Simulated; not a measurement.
# MoGe2, LDA with spin-orbit coupling: a self-consistent calculation at fixed positions

Program: an electronic-structure code (development build), plane waves with its own PAW datasets. The cell is a known structure type with other elements put in, at an estimated volume. It was generated, and needn't be a real material.

## Input

Lengths are in Å, energies in eV and positions fractional. Keys for the starting density, mixing and convergence are left out.

```yaml
crystal:
  lattice:
    - [-2.266891, 2.446584, 0.0]
    - [2.266891, 0.0, 4.647434]
    - [2.266891, 2.446584, 0.0]
  atoms:
    - { symbol: Mo, position: [0.0, 0.0, 0.0] }
    - { symbol: Ge, position: [0.322, 0.644, 0.678] }
    - { symbol: Ge, position: [0.678, 0.356, 0.322] }
kpoints:
  mp_grid: { grid: [6, 4, 6], shift: [0.5, 0.0, 0.5] }
magnetization:
  noncollinear: true
  spin_orbit: true
scf:
  occupations: { method: cold, width: 0.1218 }
hamiltonian:
  pseudopotentials: { kind: paw_fr }
  xc: lda
basis:
  ecutwfc: 420
```

## Result

- Free energy: -13274.9566 eV per cell, -4424.9855 eV per atom (its zero depends on the PAW datasets)
- Energy extrapolated to zero smearing: -13274.9581 eV per cell
- Valence electrons: 42
- k-points at the start of the run: 45
- Spin: spinor wavefunctions, with every site's spin moment under 0.01 μB

Electrons near each atom are the smooth valence density's integral over a sphere (radii in Å: Mo 1.40, Ge 1.40). The spheres may overlap, only waves up to 11 Å⁻¹ are summed, and the values aren't ionic charges.

| Atom | Electrons |
|---|---|
| Mo 1 | 12.35 |
| Ge 2 | 13.02 |
| Ge 3 | 13.02 |

Long-wave Fourier components of the smooth valence density, as its integral over the cell times exp(-iG·r), in electrons:

| h k l | d, Å | Re | Im |
|---|---|---|---|
| 0 1 0 | 4.647 | -3.73 | 0.00 |
| 0 0 1 | 3.131 | -0.64 | 0.00 |
| 0 1 1 | 3.131 | -0.64 | 0.00 |
| 1 0 0 | 3.131 | -0.64 | 0.00 |
| 1 -1 0 | 3.131 | -0.64 | 0.00 |
| 1 0 1 | 2.447 | 23.0 | 0.00 |
| 0 2 0 | 2.324 | 1.63 | 0.00 |
| 0 1 -1 | 2.267 | 21.0 | 0.00 |
| 0 2 1 | 2.267 | 21.0 | 0.00 |
| 1 1 0 | 2.267 | 21.0 | 0.00 |
| 1 -2 0 | 2.267 | 21.0 | 0.00 |
| 1 -1 -1 | 2.267 | 21.3 | 0.00 |
| 1 1 1 | 2.165 | -4.62 | 0.00 |
| 1 -1 1 | 2.165 | -4.62 | 0.00 |

This state isn't known to be the ground state.
